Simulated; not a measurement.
# BaY2NiO5, r2SCAN: a self-consistent calculation at fixed positions

Program: an electronic-structure code (development build), plane waves with its own PAW datasets. The cell matches entry 1546944 of the Crystallography Open Database, at 0.981 times its volume per atom.

## Input

Lengths are in Å, energies in eV and positions fractional. Keys for the starting density, mixing and convergence are left out.

```yaml
crystal:
  lattice:
    - [0.0, 5.724592, 0.0]
    - [3.737231, 0.0, 0.0]
    - [1.868616, 2.862296, -5.62572]
  atoms:
    - { symbol: Ba, position: [0.5, 0.0, 0.0] }
    - { symbol: "Y", position: [0.2027, 0.2027, 0.5946] }
    - { symbol: "Y", position: [0.7973, 0.7973, 0.4054] }
    - { symbol: Ni, position: [0.0, 0.5, 0.0] }
    - { symbol: O, position: [0.3895, 0.6487, 0.7026] }
    - { symbol: O, position: [0.9079, 0.6487, 0.7026] }
    - { symbol: O, position: [0.6105, 0.3513, 0.2974] }
    - { symbol: O, position: [0.0921, 0.3513, 0.2974] }
    - { symbol: O, position: [0.0, 0.0, 0.0] }
kpoints:
  mp_grid: { grid: [4, 5, 3], shift: [0.0, 0.5, 0.0] }
magnetization:
  spin_polarized: false
scf:
  occupations: { method: cold, width: 0.119 }
  lower_state_search: "off"
hamiltonian:
  pseudopotentials: { kind: paw }
  xc: r2scan
basis:
  ecutwfc: 500
```

## Result

- Free energy: -22385.4769 eV per cell, -2487.2752 eV per atom (its zero depends on the PAW datasets)
- Energy extrapolated to zero smearing: -22385.4727 eV per cell
- Valence electrons: 80
- k-points at the start of the run: 31
- Spin: not polarised

Electrons near each atom are the smooth valence density's integral over a sphere (radii in Å: Ba 1.40, Y 1.40, Ni 1.38, O 0.95). The spheres may overlap, only waves up to 11 Å⁻¹ are summed, and the values aren't ionic charges.

| Atom | Electrons |
|---|---|
| Ba 1 | 7.35 |
| Y 2 | 9.05 |
| Y 3 | 9.05 |
| Ni 4 | 18.16 |
| O 5 | 5.71 |
| O 6 | 5.71 |
| O 7 | 5.71 |
| O 8 | 5.71 |
| O 9 | 5.84 |

Long-wave Fourier components of the smooth valence density, as its integral over the cell times exp(-iG·r), in electrons:

| h k l | d, Å | Re | Im |
|---|---|---|---|
| 0 0 1 | 5.626 | 8.36 | 0.00 |
| 1 0 0 | 5.102 | 20.6 | 0.00 |
| 1 0 1 | 5.102 | 20.6 | 0.00 |
| 0 1 0 | 3.547 | -13.3 | 0.00 |
| 0 1 1 | 3.547 | -13.3 | 0.00 |
| 1 0 2 | 3.137 | 5.10 | 0.00 |
| 1 0 -1 | 3.137 | 5.10 | 0.00 |
| 1 1 1 | 3.129 | -2.69 | 0.00 |
| 1 -1 0 | 3.129 | -2.69 | 0.00 |
| 2 0 1 | 2.862 | 13.1 | 0.00 |
| 0 0 2 | 2.813 | 9.70 | 0.00 |
| 1 1 2 | 2.735 | -19.1 | 0.00 |
| 1 -1 -1 | 2.735 | -19.1 | 0.00 |
| 1 1 0 | 2.735 | -19.1 | 0.00 |

This state isn't known to be the ground state.
